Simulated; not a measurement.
# Lu2Se2, r2SCAN: a self-consistent calculation at fixed positions

Program: an electronic-structure code (development build), plane waves with its own PAW datasets. The cell is a known structure type with other elements put in, then strained and with its atoms displaced. It was generated, and needn't be a real material.

## Input

Lengths are in Å, energies in eV and positions fractional. Keys for the starting density, mixing and convergence are left out.

```yaml
crystal:
  lattice:
    - [1.940857, 3.343462, -0.005528]
    - [-1.936587, 3.340997, -0.007894]
    - [0.00309, -2.242935, 7.367244]
  atoms:
    - { symbol: Lu, position: [0.551539, 0.442658, 0.481887] }
    - { symbol: Se, position: [0.242323, 0.241436, 0.709282] }
    - { symbol: Se, position: [0.7813, 0.792005, 0.30577] }
    - { symbol: Lu, position: [0.999056, 0.98414, 0.000723] }
kpoints:
  mp_grid: { grid: [5, 5, 3], shift: [0.5, 0.5, 0.5] }
magnetization:
  spin_polarized: false
scf:
  occupations: { method: gaussian, width: 0.021 }
  lower_state_search: "off"
hamiltonian:
  pseudopotentials: { kind: paw }
  xc: r2scan
basis:
  ecutwfc: 500
```

## Result

- Free energy: -40449.3041 eV per cell, -10112.3260 eV per atom (its zero depends on the PAW datasets)
- Energy extrapolated to zero smearing: -40449.3040 eV per cell
- Valence electrons: 82
- k-points at the start of the run: 38
- Spin: not polarised

Electrons near each atom are the smooth valence density's integral over a sphere (radii in Å: Lu 1.40, Se 1.40). The spheres may overlap, only waves up to 11 Å⁻¹ are summed, and the values aren't ionic charges.

| Atom | Electrons |
|---|---|
| Lu 1 | 23.16 |
| Se 2 | 15.24 |
| Se 3 | 15.43 |
| Lu 4 | 22.69 |

Long-wave Fourier components of the smooth valence density, as its integral over the cell times exp(-iG·r), in electrons:

| h k l | d, Å | Re | Im |
|---|---|---|---|
| 0 0 1 | 7.363 | -8.75 | -2.29 |
| 0 0 2 | 3.681 | 17.7 | 6.04 |
| 1 0 0 | 3.317 | 3.62 | 5.68 |
| 0 1 0 | 3.313 | 4.58 | -5.02 |
| 1 1 -1 | 3.307 | 0.30 | 3.33 |
| 1 0 -1 | 3.212 | 11.4 | -6.84 |
| 0 1 -1 | 3.210 | 12.3 | 7.53 |
| 1 1 0 | 3.195 | 13.9 | 6.49 |
| 1 0 1 | 2.867 | 52.2 | -5.80 |
| 1 1 -2 | 2.864 | 53.0 | -2.98 |
| 0 1 1 | 2.862 | 50.1 | 6.35 |
| 0 1 -2 | 2.674 | 8.75 | -0.54 |
| 1 0 -2 | 2.674 | 11.8 | 8.83 |
| 1 1 1 | 2.660 | 10.9 | -3.27 |

This state isn't known to be the ground state.
